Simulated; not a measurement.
# Ho4Ge4Al2, PBE: a self-consistent calculation at fixed positions

Program: an electronic-structure code (development build), plane waves with its own PAW datasets. The cell is a known structure type with other elements put in, at an estimated volume. It was generated, and needn't be a real material.

## Input

Lengths are in Å, energies in eV and positions fractional. Keys for the starting density, mixing and convergence are left out.

```yaml
crystal:
  lattice:
    - [6.87635775, 0.0, 0.0]
    - [0.0, 6.87635775, 0.0]
    - [0.0, 0.0, 4.2037965]
  atoms:
    - { symbol: Ho, position: [0.17662, 0.67662, 0.5], spin: 4.0 }
    - { symbol: Ho, position: [0.32338, 0.17662, 0.5], spin: 4.0 }
    - { symbol: Ho, position: [0.82338, 0.32338, 0.5], spin: 4.0 }
    - { symbol: Ho, position: [0.67662, 0.82338, 0.5], spin: 4.0 }
    - { symbol: Ge, position: [0.6275, 0.1275, 0.0] }
    - { symbol: Ge, position: [0.8725, 0.6275, 0.0] }
    - { symbol: Ge, position: [0.3725, 0.8725, 0.0] }
    - { symbol: Ge, position: [0.1275, 0.3725, 0.0] }
    - { symbol: Al, position: [0.0, 0.0, 0.0] }
    - { symbol: Al, position: [0.5, 0.5, 0.0] }
kpoints:
  mp_grid: { grid: [3, 3, 4], shift: [0.0, 0.0, 0.0] }
magnetization:
  spin_polarized: true
scf:
  occupations: { method: fermi_dirac }
hamiltonian:
  pseudopotentials: { kind: paw }
  xc: pbe
basis:
  ecutwfc: 420
```

## Result

- Free energy: -63538.8312 eV per cell, -6353.8831 eV per atom (its zero depends on the PAW datasets)
- Energy extrapolated to zero smearing: -63538.6485 eV per cell
- Valence electrons: 146
- k-points at the start of the run: 19 (the crystal's symmetry wasn't imposed)
- Spin: collinear
- Total spin moment of the cell: about 14.5 μB

Electrons near each atom are the smooth valence density's integral over a sphere (radii in Å: Ho 1.40, Ge 1.40, Al 1.40). The spheres may overlap, only waves up to 11 Å⁻¹ are summed, and the values aren't ionic charges. The spin moments are the program's own, from other spheres that don't overlap.

| Atom | Electrons | Spin moment, μB |
|---|---|---|
| Ho 1 | 18.98 | 3.62 |
| Ho 2 | 18.98 | 3.62 |
| Ho 3 | 18.98 | 3.62 |
| Ho 4 | 18.98 | 3.62 |
| Ge 5 | 13.23 | -0.01 |
| Ge 6 | 13.23 | -0.01 |
| Ge 7 | 13.23 | -0.01 |
| Ge 8 | 13.23 | -0.01 |
| Al 9 | 2.09 | -0.02 |
| Al 10 | 2.09 | -0.01 |

Long-wave Fourier components of the smooth valence density, as the integral over the cell of the density times exp(-iG·r), in electrons:

| h k l | d, Å | Re | Im |
|---|---|---|---|
| 1 1 0 | 4.862 | -33.6 | 0.00 |
| 1 -1 0 | 4.862 | -33.6 | 0.00 |
| 0 0 1 | 4.204 | -17.3 | 0.00 |
| 0 2 0 | 3.438 | -35.2 | 0.00 |
| 2 0 0 | 3.438 | -35.2 | 0.00 |
| 1 1 1 | 3.180 | -7.05 | 0.00 |
| 1 1 -1 | 3.180 | -7.05 | 0.00 |
| 1 -1 1 | 3.180 | -7.05 | 0.00 |
| 1 -1 -1 | 3.180 | -7.05 | 0.00 |
| 1 2 0 | 3.075 | -10.7 | 0.00 |
| 1 -2 0 | 3.075 | 10.7 | 0.00 |
| 2 1 0 | 3.075 | 10.7 | 0.00 |
| 2 -1 0 | 3.075 | -10.7 | 0.00 |
| 0 2 1 | 2.661 | 29.0 | 0.00 |

This state isn't known to be the ground state. An open f shell has many self-consistent states, and a run often ends in a higher one.
